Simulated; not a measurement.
# Na2Cr2Se4, a composed functional: a self-consistent calculation at fixed positions

Program: an electronic-structure code (development build), plane waves with its own PAW datasets. The cell is strained, with displaced atoms. It was generated, and needn't be a real material.

## Input

Lengths are in Å, energies in eV and positions fractional. Keys for the starting density, mixing and convergence are left out.

```yaml
crystal:
  lattice:
    - [5.52107, 3.110325, 0.032447]
    - [-1.8667, 3.155953, -0.046752]
    - [0.084743, -2.152613, 6.643673]
  atoms:
    - { symbol: Na, position: [0.275231, 0.792788, 0.529399] }
    - { symbol: Na, position: [0.728059, 0.26278, 0.489585] }
    - { symbol: Cr, position: [0.048929, 0.986415, 0.021196] }
    - { symbol: Cr, position: [0.462821, 0.523496, 0.007913] }
    - { symbol: Se, position: [0.132136, 0.382642, 0.742562] }
    - { symbol: Se, position: [0.618822, 0.924717, 0.833952] }
    - { symbol: Se, position: [0.391062, 0.178611, 0.239036] }
    - { symbol: Se, position: [0.891973, 0.563679, 0.21628] }
kpoints:
  mp_grid: { grid: [3, 5, 3], shift: [0.0, 0.0, 0.0] }
magnetization:
  spin_polarized: false
scf:
  occupations: { method: fermi_dirac }
  lower_state_search: "off"
hamiltonian:
  pseudopotentials: { kind: paw }
  xc:
    exchange: { pbe: { weight: 1.0, kappa: 1.149, mu: 0.2028 } }
    correlation: lyp
basis:
  ecutwfc: 420
```

## Result

- Free energy: -31581.0219 eV per cell, -3947.6277 eV per atom (its zero depends on the PAW datasets)
- Energy extrapolated to zero smearing: -31580.8852 eV per cell
- Valence electrons: 110
- k-points at the start of the run: 23
- Spin: not polarised

Electrons near each atom are the smooth valence density's integral over a sphere (radii in Å: Na 1.40, Cr 1.40, Se 1.40). The spheres may overlap, only waves up to 11 Å⁻¹ are summed, and the values aren't ionic charges.

| Atom | Electrons |
|---|---|
| Na 1 | 8.53 |
| Na 2 | 8.40 |
| Cr 3 | 13.18 |
| Cr 4 | 13.40 |
| Se 5 | 15.13 |
| Se 6 | 15.15 |
| Se 7 | 15.27 |
| Se 8 | 15.09 |

Long-wave Fourier components of the smooth valence density, as the integral over the cell of the density times exp(-iG·r), in electrons:

| h k l | d, Å | Re | Im |
|---|---|---|---|
| 0 0 1 | 6.624 | 19.7 | -2.97 |
| 1 0 0 | 6.266 | -3.44 | -7.61 |
| 1 0 -1 | 4.931 | -5.21 | 0.40 |
| 1 0 1 | 4.249 | 1.07 | -0.37 |
| 0 1 -1 | 3.555 | 6.99 | 0.59 |
| 0 1 0 | 3.510 | -2.68 | -6.54 |
| 0 0 2 | 3.312 | -6.70 | -2.56 |
| 1 -1 0 | 3.147 | -2.01 | -1.37 |
| 2 0 0 | 3.133 | 8.06 | -1.34 |
| 1 0 -2 | 3.125 | 4.57 | 12.0 |
| 1 1 -1 | 3.114 | -0.14 | 3.08 |
| 1 -1 1 | 3.072 | -12.9 | 0.84 |
| 2 0 -1 | 3.009 | -10.8 | 3.52 |
| 1 1 0 | 2.983 | -10.6 | 1.96 |

This state isn't known to be the ground state. Spin polarisation was switched off, and a magnetic state may lie much lower.
